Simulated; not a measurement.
# Cr2FeSnS4, a composed functional: a self-consistent calculation at fixed positions

Program: an electronic-structure code (development build), plane waves with its own PAW datasets. The cell is a known structure type with other elements put in, at an estimated volume. It was generated, and needn't be a real material.

## Input

Lengths are in Å, energies in eV and positions fractional. Keys for the starting density, mixing and convergence are left out.

```yaml
crystal:
  lattice:
    - [0.0, 5.48024594, 0.0]
    - [5.48024594, 0.0, 0.0]
    - [2.74012297, 2.74012297, -5.3932581]
  atoms:
    - { symbol: Cr, position: [0.75, 0.25, 0.5] }
    - { symbol: Cr, position: [0.25, 0.75, 0.5] }
    - { symbol: Fe, position: [0.0, 0.0, 0.0] }
    - { symbol: Sn, position: [0.5, 0.5, 0.0] }
    - { symbol: S, position: [0.62593, 0.62593, 0.25976] }
    - { symbol: S, position: [0.37407, 0.88569, 0.74024] }
    - { symbol: S, position: [0.11431, 0.11431, 0.25976] }
    - { symbol: S, position: [0.88569, 0.37407, 0.74024] }
kpoints:
  mp_grid: { grid: [4, 4, 4], shift: [0.0, 0.0, 0.0] }
magnetization:
  spin_polarized: false
scf:
  occupations: { method: fermi_dirac, width: 0.0126 }
  lower_state_search: "off"
hamiltonian:
  pseudopotentials: { kind: paw }
  xc: { exchange: rpw86, correlation: pbe }
basis:
  ecutwfc: 420
```

## Result

- Free energy: -21045.9261 eV per cell, -2630.7408 eV per atom (its zero depends on the PAW datasets)
- Energy extrapolated to zero smearing: -21045.9204 eV per cell
- Valence electrons: 82
- k-points at the start of the run: 13
- Spin: not polarised

Electrons near each atom are the smooth valence density's integral over a sphere (radii in Å: Cr 1.40, Fe 1.40, Sn 1.40, S 1.32). The spheres may overlap, only waves up to 11 Å⁻¹ are summed, and the values aren't ionic charges.

| Atom | Electrons |
|---|---|
| Cr 1 | 13.42 |
| Cr 2 | 13.42 |
| Fe 3 | 15.59 |
| Sn 4 | 12.44 |
| S 5 | 5.53 |
| S 6 | 5.53 |
| S 7 | 5.53 |
| S 8 | 5.53 |

Long-wave Fourier components of the smooth valence density, as its integral over the cell times exp(-iG·r), in electrons:

| h k l | d, Å | Re | Im |
|---|---|---|---|
| 0 0 1 | 5.393 | 0.20 | 0.00 |
| 0 1 0 | 4.886 | 3.42 | 0.00 |
| 0 1 1 | 4.886 | 3.42 | 0.00 |
| 1 0 0 | 4.886 | 3.42 | 0.00 |
| 1 0 1 | 4.886 | 3.42 | 0.00 |
| 1 1 1 | 3.875 | 1.07 | 0.00 |
| 1 -1 0 | 3.875 | 1.07 | 0.00 |
| 1 1 0 | 3.147 | 39.5 | -11.4 |
| 1 1 2 | 3.147 | 39.5 | 11.4 |
| 1 -1 1 | 3.147 | 39.5 | -11.4 |
| 1 -1 -1 | 3.147 | 39.5 | 11.4 |
| 0 1 2 | 3.006 | 3.06 | 0.00 |
| 0 1 -1 | 3.006 | 3.06 | 0.00 |
| 1 0 2 | 3.006 | 3.06 | 0.00 |

This state isn't known to be the ground state.
